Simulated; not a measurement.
# Sr6Pt4, a composed functional: a self-consistent calculation at fixed positions

Program: an electronic-structure code (development build), plane waves with its own PAW datasets. The cell is a known structure type with other elements put in, at an estimated volume, with no exact symmetry. It was generated, and needn't be a real material.

## Input

Lengths are in Å, energies in eV and positions fractional. Keys for the starting density, mixing and convergence are left out.

```yaml
crystal:
  lattice:
    - [2.32956678, 4.00557224, 0.02264434]
    - [-2.23120114, 3.94878003, 0.11723824]
    - [-0.28286699, 0.24150167, 13.24190649]
  atoms:
    - { symbol: Sr, position: [0.007387, 0.015048, 0.248368] }
    - { symbol: Sr, position: [0.011058, 0.002204, 0.744956] }
    - { symbol: Pt, position: [0.350342, 0.317546, 0.139866] }
    - { symbol: Pt, position: [0.668804, 0.665192, 0.644868] }
    - { symbol: Pt, position: [0.33787, 0.316182, 0.356714] }
    - { symbol: Pt, position: [0.671535, 0.673329, 0.860403] }
    - { symbol: Sr, position: [0.349406, 0.346154, 0.931487] }
    - { symbol: Sr, position: [0.675249, 0.659226, 0.431392] }
    - { symbol: Sr, position: [0.32984, 0.34051, 0.567098] }
    - { symbol: Sr, position: [0.676728, 0.652995, 0.066985] }
kpoints:
  mp_grid: { grid: [5, 5, 2], shift: [0.5, 0.5, 0.5] }
magnetization:
  spin_polarized: false
scf:
  occupations: { method: methfessel_paxton, width: 0.0211 }
  lower_state_search: "off"
hamiltonian:
  pseudopotentials: { kind: paw }
  xc: { exchange: { b88: 0.47, rpw86: 0.53 }, correlation: vwn5 }
basis:
  ecutwfc: 420
```

## Result

- Free energy: -72388.8815 eV per cell, -7238.8881 eV per atom (its zero depends on the PAW datasets)
- Energy extrapolated to zero smearing: -72388.8816 eV per cell
- Valence electrons: 132
- k-points at the start of the run: 25
- Spin: not polarised

Electrons near each atom are the smooth valence density's integral over a sphere (radii in Å: Sr 1.40, Pt 1.40). The spheres may overlap, only waves up to 11 Å⁻¹ are summed, and the values aren't ionic charges.

| Atom | Electrons |
|---|---|
| Sr 1 | 8.25 |
| Sr 2 | 8.26 |
| Pt 3 | 17.26 |
| Pt 4 | 17.26 |
| Pt 5 | 17.25 |
| Pt 6 | 17.26 |
| Sr 7 | 8.41 |
| Sr 8 | 8.39 |
| Sr 9 | 8.38 |
| Sr 10 | 8.41 |

Long-wave Fourier components of the smooth valence density, as its integral over the cell times exp(-iG·r), in electrons:

| h k l | d, Å | Re | Im |
|---|---|---|---|
| 0 0 1 | 13.227 | 0.55 | 0.09 |
| 0 0 2 | 6.613 | -8.31 | -0.40 |
| 0 0 3 | 4.409 | 1.50 | -0.29 |
| 1 0 0 | 3.998 | -28.0 | 1.18 |
| 1 1 0 | 3.974 | -27.7 | -0.87 |
| 0 1 0 | 3.909 | -25.3 | -1.75 |
| 1 0 -1 | 3.848 | 25.1 | -0.12 |
| 1 1 1 | 3.845 | 26.4 | 1.23 |
| 1 0 1 | 3.807 | -27.7 | 2.06 |
| 0 1 1 | 3.806 | -29.3 | -1.24 |
| 1 1 -1 | 3.768 | -24.9 | 0.42 |
| 0 1 -1 | 3.695 | 28.0 | 1.92 |
| 1 1 2 | 3.463 | -11.9 | 0.00 |
| 1 0 -2 | 3.451 | -12.5 | 0.61 |

This state isn't known to be the ground state.
